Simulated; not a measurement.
# Te2HoSb, a composed functional: a self-consistent calculation at fixed positions

Program: an electronic-structure code (development build), plane waves with its own PAW datasets. The cell is a known structure type with other elements put in, at an estimated volume. It was generated, and needn't be a real material.

## Input

Lengths are in Å, energies in eV and positions fractional. Keys for the starting density, mixing and convergence are left out.

```yaml
crystal:
  lattice:
    - [4.342505, 0.0, 0.0]
    - [-2.171252, 3.760724, 0.0]
    - [-2.171252, 1.253575, 7.091398]
  atoms:
    - { symbol: Te, position: [0.24998, 0.75002, 0.74994] }
    - { symbol: Te, position: [0.75002, 0.24998, 0.25006] }
    - { symbol: Ho, position: [0.5, 0.5, 0.5] }
    - { symbol: Sb, position: [0.0, 0.0, 0.0] }
kpoints:
  mp_grid: { grid: [5, 5, 3], shift: [0.0, 0.0, 0.5] }
magnetization:
  spin_polarized: false
scf:
  occupations: { method: fermi_dirac }
  lower_state_search: "off"
hamiltonian:
  pseudopotentials: { kind: paw }
  xc: { exchange: pbe, correlation: lyp }
basis:
  ecutwfc: 420
```

## Result

- Free energy: -31741.8502 eV per cell, -7935.4626 eV per atom (its zero depends on the PAW datasets)
- Energy extrapolated to zero smearing: -31741.5027 eV per cell
- Valence electrons: 68
- k-points at the start of the run: 24
- Spin: not polarised

Electrons near each atom are the smooth valence density's integral over a sphere (radii in Å: Te 1.40, Ho 1.40, Sb 1.40). The spheres may overlap, only waves up to 11 Å⁻¹ are summed, and the values aren't ionic charges.

| Atom | Electrons |
|---|---|
| Te 1 | 14.25 |
| Te 2 | 14.25 |
| Ho 3 | 19.05 |
| Sb 4 | 13.00 |

Long-wave Fourier components of the smooth valence density, as its integral over the cell times exp(-iG·r), in electrons:

| h k l | d, Å | Re | Im |
|---|---|---|---|
| 0 0 1 | 7.091 | -5.70 | 0.00 |
| 0 1 0 | 3.703 | -5.11 | 0.00 |
| 1 0 0 | 3.703 | -5.11 | 0.00 |
| 1 -1 -1 | 3.703 | -5.11 | 0.00 |
| 0 0 2 | 3.546 | 3.61 | 0.00 |
| 0 1 1 | 3.546 | 3.56 | 0.00 |
| 1 0 -1 | 3.546 | 3.56 | 0.00 |
| 1 -1 0 | 3.546 | 3.56 | 0.00 |
| 0 1 -1 | 3.071 | 42.1 | 0.00 |
| 1 0 1 | 3.071 | 42.1 | 0.00 |
| 1 -1 -2 | 3.071 | 42.2 | 0.00 |
| 0 1 2 | 2.818 | -4.63 | 0.00 |
| 1 0 -2 | 2.818 | -4.63 | 0.00 |
| 1 -1 1 | 2.818 | -4.63 | 0.00 |

This state isn't known to be the ground state.
